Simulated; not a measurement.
# Cs2Y2Zn2Te6, a composed functional: a self-consistent calculation at fixed positions

Program: an electronic-structure code (development build), plane waves with its own PAW datasets. The cell is a slab in vacuum. It was generated, and needn't be a real material.

## Input

Lengths are in Å, energies in eV and positions fractional. Keys for the starting density, mixing and convergence are left out.

```yaml
crystal:
  lattice:
    - [4.330163, 0.0, 0.0]
    - [2.249696, 8.307418, 0.0]
    - [0.0, 0.0, 26.20982139]
  atoms:
    - { symbol: Cs, position: [0.754669, 0.515697, 0.45719493] }
    - { symbol: Cs, position: [0.289429, 0.494503, 0.67569409] }
    - { symbol: "Y", position: [0.048699, 0.00505, 0.56881883] }
    - { symbol: "Y", position: [0.000465, 0.992475, 0.35213114] }
    - { symbol: Zn, position: [0.471539, 0.075613, 0.4535147] }
    - { symbol: Zn, position: [0.543411, 0.929229, 0.67146812] }
    - { symbol: Te, position: [0.369679, 0.243442, 0.54339219] }
    - { symbol: Te, position: [0.630588, 0.76018, 0.32430591] }
    - { symbol: Te, position: [0.662396, 0.753913, 0.58925975] }
    - { symbol: Te, position: [0.373873, 0.2573, 0.37378368] }
    - { symbol: Te, position: [0.083394, 0.887791, 0.45658474] }
    - { symbol: Te, position: [0.982344, 0.125366, 0.67419607] }
kpoints:
  mp_grid: { grid: [4, 2, 1], shift: [0.0, 0.0, 0.0] }
magnetization:
  spin_polarized: false
scf:
  occupations: { method: fermi_dirac }
  lower_state_search: "off"
hamiltonian:
  pseudopotentials: { kind: paw }
  xc: { exchange: pbe, correlation: vwn5 }
efield:
  axis: 3
  dipole_correction: true
  amplitude: -0.168
basis:
  ecutwfc: 420
```

## Result

- Free energy: -68211.9731 eV per cell, -5684.3311 eV per atom (its zero depends on the PAW datasets)
- Energy extrapolated to zero smearing: -68211.8992 eV per cell
- Valence electrons: 160
- k-points at the start of the run: 6
- Spin: not polarised

Electrons near each atom are the smooth valence density's integral over a sphere (radii in Å: Cs 1.40, Y 1.40, Zn 1.40, Te 1.40). The spheres may overlap, only waves up to 11 Å⁻¹ are summed, and the values aren't ionic charges.

| Atom | Electrons |
|---|---|
| Cs 1 | 6.71 |
| Cs 2 | 6.69 |
| Y 3 | 8.89 |
| Y 4 | 8.83 |
| Zn 5 | 11.30 |
| Zn 6 | 11.17 |
| Te 7 | 14.29 |
| Te 8 | 14.16 |
| Te 9 | 14.28 |
| Te 10 | 14.23 |
| Te 11 | 14.34 |
| Te 12 | 14.25 |

Long-wave Fourier components of the smooth valence density, as its integral over the cell times exp(-iG·r), in electrons:

| h k l | d, Å | Re | Im |
|---|---|---|---|
| 0 0 1 | 26.210 | -115 | 5.52 |
| 0 0 2 | 13.105 | 24.1 | -2.38 |
| 0 0 3 | 8.737 | 34.4 | -5.58 |
| 0 1 0 | 8.307 | 47.5 | -0.55 |
| 0 1 1 | 7.919 | -28.7 | 7.32 |
| 0 1 -1 | 7.919 | -40.5 | -1.16 |
| 0 1 2 | 7.016 | 8.43 | -9.21 |
| 0 1 -2 | 7.016 | 7.04 | -4.82 |
| 0 0 4 | 6.553 | -26.5 | 7.21 |
| 0 1 3 | 6.020 | -3.13 | 1.47 |
| 0 1 -3 | 6.020 | 22.9 | 11.5 |
| 0 0 5 | 5.242 | -10.7 | 0.25 |
| 0 1 4 | 5.145 | 4.77 | 8.48 |
| 0 1 -4 | 5.145 | -19.1 | -11.8 |

This state isn't known to be the ground state.
